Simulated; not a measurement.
# SiC3, PBE: a self-consistent calculation at fixed positions

Program: an electronic-structure code (development build), plane waves with its own PAW datasets. The cell is a known structure type with other elements put in, at an estimated volume. It was generated, and needn't be a real material.

## Input

Lengths are in Å, energies in eV and positions fractional. Keys for the starting density, mixing and convergence are left out.

```yaml
crystal:
  lattice:
    - [3.524366, 0.0, 0.0]
    - [0.0, 3.524366, 0.0]
    - [0.0, 0.0, 3.524366]
  atoms:
    - { symbol: Si, position: [0.0, 0.0, 0.0] }
    - { symbol: C, position: [0.0, 0.5, 0.5] }
    - { symbol: C, position: [0.5, 0.0, 0.5] }
    - { symbol: C, position: [0.5, 0.5, 0.0] }
kpoints:
  mp_grid: { grid: [5, 5, 5], shift: [0.5, 0.5, 0.5] }
magnetization:
  spin_polarized: false
scf:
  occupations: { method: fermi_dirac, width: 0.1138 }
  lower_state_search: "off"
hamiltonian:
  pseudopotentials: { kind: paw }
  xc: pbe
basis:
  ecutwfc: 420
```

## Result

- Free energy: -1374.9441 eV per cell, -343.7360 eV per atom (its zero depends on the PAW datasets)
- Energy extrapolated to zero smearing: -1374.9027 eV per cell
- Valence electrons: 16
- k-points at the start of the run: 10
- Spin: not polarised

Electrons near each atom are the smooth valence density's integral over a sphere (radii in Å: Si 1.40, C 1.06). The spheres may overlap, only waves up to 11 Å⁻¹ are summed, and the values aren't ionic charges.

| Atom | Electrons |
|---|---|
| Si 1 | 3.01 |
| C 2 | 3.16 |
| C 3 | 3.16 |
| C 4 | 3.16 |

Long-wave Fourier components of the smooth valence density, as its integral over the cell times exp(-iG·r), in electrons:

| h k l | d, Å | Re | Im |
|---|---|---|---|
| 0 0 1 | 3.524 | -1.15 | 0.00 |
| 0 1 0 | 3.524 | -1.15 | 0.00 |
| 1 0 0 | 3.524 | -1.15 | 0.00 |
| 0 1 1 | 2.492 | -1.27 | 0.00 |
| 0 1 -1 | 2.492 | -1.27 | 0.00 |
| 1 0 1 | 2.492 | -1.27 | 0.00 |
| 1 0 -1 | 2.492 | -1.27 | 0.00 |
| 1 1 0 | 2.492 | -1.27 | 0.00 |
| 1 -1 0 | 2.492 | -1.27 | 0.00 |
| 1 1 1 | 2.035 | 3.33 | 0.00 |
| 1 1 -1 | 2.035 | 3.33 | 0.00 |
| 1 -1 1 | 2.035 | 3.33 | 0.00 |
| 1 -1 -1 | 2.035 | 3.33 | 0.00 |
| 0 0 2 | 1.762 | 2.04 | 0.00 |

This state isn't known to be the ground state.
